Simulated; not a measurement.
# SrAs2Cu4, PBEsol: a self-consistent calculation at fixed positions

Program: an electronic-structure code (development build), plane waves with its own PAW datasets. The cell matches entry 1521016 of the Crystallography Open Database, at 0.977 times its volume per atom.

## Input

Lengths are in Å, energies in eV and positions fractional. Keys for the starting density, mixing and convergence are left out.

```yaml
crystal:
  lattice:
    - [2.08507, 3.611442, 0.0]
    - [-2.08507, 3.611442, 0.0]
    - [0.0, -2.407628, 7.756212]
  atoms:
    - { symbol: Sr, position: [0.0, 0.0, 0.0] }
    - { symbol: As, position: [0.2474, 0.2474, 0.7422] }
    - { symbol: As, position: [0.7526, 0.7526, 0.2578] }
    - { symbol: Cu, position: [0.1434, 0.1434, 0.4302] }
    - { symbol: Cu, position: [0.8566, 0.8566, 0.5698] }
    - { symbol: Cu, position: [0.4385, 0.4385, 0.3155] }
    - { symbol: Cu, position: [0.5615, 0.5615, 0.6845] }
kpoints:
  mp_grid: { grid: [5, 5, 3], shift: [0.5, 0.5, 0.5] }
magnetization:
  spin_polarized: true
  magnetic_field: 125.31
scf:
  occupations: { method: fermi_dirac }
hamiltonian:
  pseudopotentials: { kind: paw }
  xc: pbesol
basis:
  ecutwfc: 420
```

## Result

- Free energy: -39475.8793 eV per cell, -5639.4113 eV per atom (its zero depends on the PAW datasets)
- Energy extrapolated to zero smearing: -39475.8567 eV per cell
- Valence electrons: 116
- k-points at the start of the run: 24
- Spin: collinear, with every site's spin moment under 0.01 μB

Electrons near each atom are the smooth valence density's integral over a sphere (radii in Å: Sr 1.40, As 1.40, Cu 1.40). The spheres may overlap, only waves up to 11 Å⁻¹ are summed, and the values aren't ionic charges.

| Atom | Electrons |
|---|---|
| Sr 1 | 8.05 |
| As 2 | 14.32 |
| As 3 | 14.32 |
| Cu 4 | 18.75 |
| Cu 5 | 18.75 |
| Cu 6 | 18.76 |
| Cu 7 | 18.76 |

Long-wave Fourier components of the smooth valence density, as its integral over the cell times exp(-iG·r), in electrons:

| h k l | d, Å | Re | Im |
|---|---|---|---|
| 0 0 1 | 7.756 | -40.1 | 0.00 |
| 0 0 2 | 3.878 | -18.5 | 0.00 |
| 0 1 0 | 3.569 | -3.62 | 0.00 |
| 1 0 0 | 3.569 | -3.62 | 0.00 |
| 1 1 -1 | 3.569 | -3.61 | 0.00 |
| 0 1 -1 | 3.449 | -1.51 | 0.00 |
| 1 0 -1 | 3.449 | -1.51 | 0.00 |
| 1 1 0 | 3.449 | -1.49 | 0.00 |
| 0 1 1 | 3.068 | -0.47 | 0.00 |
| 1 0 1 | 3.068 | -0.47 | 0.00 |
| 1 1 -2 | 3.068 | -0.49 | 0.00 |
| 0 1 -2 | 2.853 | 10.1 | 0.00 |
| 1 0 -2 | 2.853 | 10.1 | 0.00 |
| 1 1 1 | 2.853 | 10.1 | 0.00 |

This state isn't known to be the ground state.
